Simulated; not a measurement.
# Si4Zn4Ba2, r2SCAN: a self-consistent calculation at fixed positions

Program: an electronic-structure code (development build), plane waves with its own PAW datasets. The cell is a known structure type with other elements put in, then strained and with its atoms displaced. It was generated, and needn't be a real material.

## Input

Lengths are in Å, energies in eV and positions fractional. Keys for the starting density, mixing and convergence are left out.

```yaml
crystal:
  lattice:
    - [4.426562, -0.021252, 0.017325]
    - [-0.021252, 4.393909, 0.006542]
    - [0.041852, 0.015804, 10.679554]
  atoms:
    - { symbol: Si, position: [0.99527, 0.475753, 0.869513] }
    - { symbol: Si, position: [0.491166, 0.989742, 0.148992] }
    - { symbol: Zn, position: [0.018349, 0.541381, 0.618729] }
    - { symbol: Zn, position: [0.517938, 0.994032, 0.367846] }
    - { symbol: Ba, position: [0.96589, 0.503183, 0.253484] }
    - { symbol: Ba, position: [0.476278, 0.995295, 0.750147] }
    - { symbol: Si, position: [0.996594, 0.982065, 0.484499] }
    - { symbol: Si, position: [0.518181, 0.539723, 0.506323] }
    - { symbol: Zn, position: [0.003298, 0.987495, 0.994371] }
    - { symbol: Zn, position: [0.525666, 0.481359, 0.98581] }
kpoints:
  mp_grid: { grid: [4, 4, 2], shift: [0.0, 0.5, 0.0] }
magnetization:
  spin_polarized: false
scf:
  occupations: { method: fermi_dirac, width: 0.0371 }
  lower_state_search: "off"
hamiltonian:
  pseudopotentials: { kind: paw }
  xc: r2scan
basis:
  ecutwfc: 500
```

## Result

- Free energy: -27789.9801 eV per cell, -2778.9980 eV per atom (its zero depends on the PAW datasets)
- Energy extrapolated to zero smearing: -27789.9724 eV per cell
- Valence electrons: 84
- k-points at the start of the run: 16
- Spin: not polarised

Electrons near each atom are the smooth valence density's integral over a sphere (radii in Å: Si 1.40, Zn 1.40, Ba 1.40). The spheres may overlap, only waves up to 11 Å⁻¹ are summed, and the values aren't ionic charges.

| Atom | Electrons |
|---|---|
| Si 1 | 3.33 |
| Si 2 | 3.22 |
| Zn 3 | 11.44 |
| Zn 4 | 11.57 |
| Ba 5 | 7.45 |
| Ba 6 | 7.42 |
| Si 7 | 3.23 |
| Si 8 | 3.22 |
| Zn 9 | 11.25 |
| Zn 10 | 11.27 |

Long-wave Fourier components of the smooth valence density, as the integral over the cell of the density times exp(-iG·r), in electrons:

| h k l | d, Å | Re | Im |
|---|---|---|---|
| 0 0 1 | 10.679 | 4.02 | 0.25 |
| 0 0 2 | 5.340 | 11.4 | 3.32 |
| 1 0 0 | 4.426 | 0.09 | 2.00 |
| 0 1 0 | 4.394 | 0.40 | 3.46 |
| 1 0 1 | 4.100 | 2.90 | 6.76 |
| 1 0 -1 | 4.078 | -3.60 | -4.56 |
| 0 1 1 | 4.068 | -0.74 | -10.2 |
| 0 1 -1 | 4.059 | 1.39 | 3.55 |
| 0 0 3 | 3.560 | 25.4 | 5.32 |
| 1 0 2 | 3.421 | -0.33 | -14.3 |
| 0 1 2 | 3.398 | 0.79 | 14.1 |
| 1 0 -2 | 3.395 | 4.59 | 16.3 |
| 0 1 -2 | 3.388 | -4.09 | -13.9 |
| 1 -1 0 | 3.134 | -7.29 | -4.24 |

This state isn't known to be the ground state.
